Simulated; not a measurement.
# HSnGaCa, PBE: a self-consistent calculation at fixed positions

Program: an electronic-structure code (development build), plane waves with its own PAW datasets. The cell is disordered. It was generated, and needn't be a real material.

## Input

Lengths are in Å, energies in eV and positions fractional. Keys for the starting density, mixing and convergence are left out.

```yaml
crystal:
  lattice:
    - [4.47429, -1.473505, -0.901465]
    - [-0.133185, 4.69008, 0.197084]
    - [0.91475, 0.107545, 4.14188]
  atoms:
    - { symbol: H, position: [0.163294, 0.97341, 0.488245] }
    - { symbol: Sn, position: [0.990414, 0.825009, 0.015138] }
    - { symbol: Ga, position: [0.746331, 0.136058, 0.422672] }
    - { symbol: Ca, position: [0.373431, 0.484884, 0.694786] }
kpoints:
  mp_grid: { grid: [4, 4, 4], shift: [0.0, 0.0, 0.0] }
magnetization:
  spin_polarized: false
scf:
  occupations: { method: fermi_dirac }
  lower_state_search: "off"
hamiltonian:
  pseudopotentials: { kind: paw }
  xc: pbe
basis:
  ecutwfc: 420
```

## Result

- Free energy: -11639.7584 eV per cell, -2909.9396 eV per atom (its zero depends on the PAW datasets)
- Energy extrapolated to zero smearing: -11639.7290 eV per cell
- Valence electrons: 38
- k-points at the start of the run: 36
- Spin: not polarised

Electrons near each atom are the smooth valence density's integral over a sphere (radii in Å: H 0.66, Sn 1.40, Ga 1.40, Ca 1.40). The spheres may overlap, only waves up to 11 Å⁻¹ are summed, and the values aren't ionic charges.

| Atom | Electrons |
|---|---|
| H 1 | 0.57 |
| Sn 2 | 12.20 |
| Ga 3 | 11.79 |
| Ca 4 | 8.44 |

Long-wave Fourier components of the smooth valence density, as its integral over the cell times exp(-iG·r), in electrons:

| h k l | d, Å | Re | Im |
|---|---|---|---|
| 1 0 0 | 4.506 | 5.73 | 5.54 |
| 0 1 0 | 4.404 | 5.49 | 0.79 |
| 0 0 1 | 4.233 | -2.22 | 0.69 |
| 1 -1 0 | 3.884 | 2.47 | 1.62 |
| 0 1 1 | 3.161 | -2.30 | 5.18 |
| 1 0 1 | 3.136 | 17.9 | -10.2 |
| 1 0 -1 | 3.037 | 1.34 | -1.22 |
| 0 1 -1 | 2.954 | 1.58 | 21.5 |
| 1 -1 -1 | 2.908 | 9.67 | -19.0 |
| 1 -1 1 | 2.818 | 6.92 | -5.50 |
| 1 1 0 | 2.719 | 12.8 | 16.0 |
| 2 -1 0 | 2.360 | -1.96 | -16.2 |
| 1 1 1 | 2.354 | -4.17 | 0.08 |
| 1 -2 0 | 2.316 | -14.3 | -9.43 |

This state isn't known to be the ground state.
